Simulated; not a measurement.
# Mn2Ga, PBE: a self-consistent calculation at fixed positions

Program: an electronic-structure code (development build), plane waves with its own PAW datasets. The cell is a known structure type with other elements put in, at an estimated volume. It was generated, and needn't be a real material.

## Input

Lengths are in Å, energies in eV and positions fractional. Keys for the starting density, mixing and convergence are left out.

```yaml
crystal:
  lattice:
    - [2.73020367, 0.0, 0.0]
    - [-1.36510184, 2.36442574, 0.0]
    - [0.0, 0.0, 6.68747008]
  atoms:
    - { symbol: Mn, position: [0.0, 0.0, 0.0], spin: 3.0, spin_axis: [0.46474, -0.18933, -0.86497] }
    - { symbol: Mn, position: [0.333333333, 0.666666667, 0.333333333], spin: 3.0, spin_axis: [0.53341, 0.13647, 0.83478] }
    - { symbol: Ga, position: [0.666666667, 0.333333333, 0.666666667] }
kpoints:
  mp_grid: { grid: [7, 7, 3], shift: [0.0, 0.0, 0.0] }
magnetization:
  noncollinear: true
  spin_orbit: false
scf:
  occupations: { method: fermi_dirac }
hamiltonian:
  pseudopotentials: { kind: paw }
  xc: pbe
basis:
  ecutwfc: 420
```

## Result

The moments were held by a constraint that the input above leaves out: spin_locking {"lock_directions": true}.

- Free energy: -11580.1608 eV per cell, -3860.0536 eV per atom (its zero depends on the PAW datasets)
- Energy extrapolated to zero smearing: -11580.1016 eV per cell
- Valence electrons: 43
- k-points at the start of the run: 20
- Spin: spinor wavefunctions
- Total spin moment of the cell: about (2.8, -0.1, -0.1) μB

Electrons near each atom are the smooth valence density's integral over a sphere (radii in Å: Mn 1.40, Ga 1.40). The spheres may overlap, only waves up to 11 Å⁻¹ are summed, and the values aren't ionic charges. The spin moments are the program's own, under a smooth weight round each atom that overlaps its neighbours', so an atom can show some of a neighbour's spin and they needn't add up to the total.

| Atom | Electrons | Spin moment (x, y, z), μB |
|---|---|---|
| Mn 1 | 14.43 | 1.24, -0.51, -2.31 |
| Mn 2 | 14.43 | 1.43, 0.36, 2.23 |
| Ga 3 | 12.29 | -0.02, 0.00, 0.00 |

Long-wave Fourier components of the smooth valence density, as its integral over the cell times exp(-iG·r), in electrons:

| h k l | d, Å | Re | Im |
|---|---|---|---|
| 0 0 1 | 6.688 | 0.96 | -1.66 |
| 0 0 2 | 3.344 | 0.74 | 1.28 |
| 0 1 0 | 2.364 | 0.43 | 0.76 |
| 1 0 0 | 2.364 | 0.43 | -0.76 |
| 1 -1 0 | 2.364 | 0.43 | 0.76 |
| 0 1 1 | 2.229 | 24.1 | 0.00 |
| 0 1 -1 | 2.229 | 0.38 | -0.65 |
| 1 0 1 | 2.229 | 0.38 | 0.65 |
| 1 0 -1 | 2.229 | 24.1 | 0.00 |
| 1 -1 1 | 2.229 | 24.1 | 0.00 |
| 1 -1 -1 | 2.229 | 0.38 | -0.65 |
| 0 0 3 | 2.229 | 24.1 | 0.00 |
| 0 1 2 | 1.931 | 0.25 | -0.44 |
| 0 1 -2 | 1.931 | 21.1 | 0.00 |
